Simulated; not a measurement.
# Cr4F8H4, a composed functional: a self-consistent calculation at fixed positions

Program: an electronic-structure code (development build), plane waves with its own PAW datasets. The cell is disordered. It was generated, and needn't be a real material.

## Input

Lengths are in Å, energies in eV and positions fractional. Keys for the starting density, mixing and convergence are left out.

```yaml
crystal:
  lattice:
    - [5.301179, 1.046567, 0.424627]
    - [-0.8281, 5.365501, -0.089375]
    - [-0.152009, 1.047835, 4.933781]
  atoms:
    - { symbol: Cr, position: [0.667032, 0.48831, 0.58432] }
    - { symbol: Cr, position: [0.822008, 0.298885, 0.105536] }
    - { symbol: Cr, position: [0.947005, 0.953572, 0.729531] }
    - { symbol: Cr, position: [0.305301, 0.252641, 0.34905] }
    - { symbol: F, position: [0.83512, 0.759496, 0.212599] }
    - { symbol: F, position: [0.192578, 0.719563, 0.157805] }
    - { symbol: F, position: [0.393512, 0.532253, 0.94538] }
    - { symbol: F, position: [0.199914, 0.10715, 0.984777] }
    - { symbol: F, position: [0.554057, 0.649415, 0.163296] }
    - { symbol: F, position: [0.469793, 0.957709, 0.082204] }
    - { symbol: F, position: [0.043995, 0.954367, 0.281408] }
    - { symbol: F, position: [0.386698, 0.979374, 0.750542] }
    - { symbol: H, position: [0.609955, 0.132997, 0.849735] }
    - { symbol: H, position: [0.694132, 0.679028, 0.89559] }
    - { symbol: H, position: [0.115262, 0.550917, 0.97492] }
    - { symbol: H, position: [0.609997, 0.094369, 0.568475] }
kpoints:
  mp_grid: { grid: [4, 4, 4], shift: [0.0, 0.0, 0.5] }
magnetization:
  spin_polarized: false
scf:
  occupations: { method: gaussian, width: 0.2535 }
  lower_state_search: "off"
hamiltonian:
  pseudopotentials: { kind: paw }
  xc: { exchange: r2scan, correlation: pbe }
basis:
  ecutwfc: 500
```

## Result

- Free energy: -20030.6558 eV per cell, -1251.9160 eV per atom (its zero depends on the PAW datasets)
- Energy extrapolated to zero smearing: -20030.4208 eV per cell
- Valence electrons: 116
- k-points at the start of the run: 32
- Spin: not polarised

Electrons near each atom are the smooth valence density's integral over a sphere (radii in Å: Cr 1.40, F 0.96, H 0.66). The spheres may overlap, only waves up to 11 Å⁻¹ are summed, and the values aren't ionic charges.

| Atom | Electrons |
|---|---|
| Cr 1 | 12.87 |
| Cr 2 | 12.87 |
| Cr 3 | 12.78 |
| Cr 4 | 12.78 |
| F 5 | 6.75 |
| F 6 | 6.77 |
| F 7 | 6.76 |
| F 8 | 6.82 |
| F 9 | 6.79 |
| F 10 | 6.79 |
| F 11 | 6.79 |
| F 12 | 6.77 |
| H 13 | 0.55 |
| H 14 | 0.58 |
| H 15 | 0.50 |
| H 16 | 0.55 |

Long-wave Fourier components of the smooth valence density, as its integral over the cell times exp(-iG·r), in electrons:

| h k l | d, Å | Re | Im |
|---|---|---|---|
| 1 0 0 | 5.398 | -3.05 | -0.45 |
| 0 1 0 | 5.325 | 8.65 | -1.41 |
| 0 0 1 | 4.934 | 16.9 | -14.6 |
| 0 1 1 | 4.023 | 4.00 | 11.8 |
| 1 1 0 | 3.837 | 12.9 | -13.8 |
| 1 0 1 | 3.798 | -6.06 | -7.82 |
| 1 -1 0 | 3.746 | 20.1 | -15.8 |
| 1 0 -1 | 3.503 | 5.09 | -3.74 |
| 1 1 1 | 3.364 | 4.44 | 0.54 |
| 0 1 -1 | 3.317 | 4.87 | -1.48 |
| 1 -1 -1 | 3.103 | -15.4 | 12.0 |
| 1 -1 1 | 2.877 | -12.9 | 12.8 |
| 1 1 -1 | 2.778 | 3.27 | -12.4 |
| 2 0 0 | 2.699 | -5.33 | 12.5 |

This state isn't known to be the ground state.
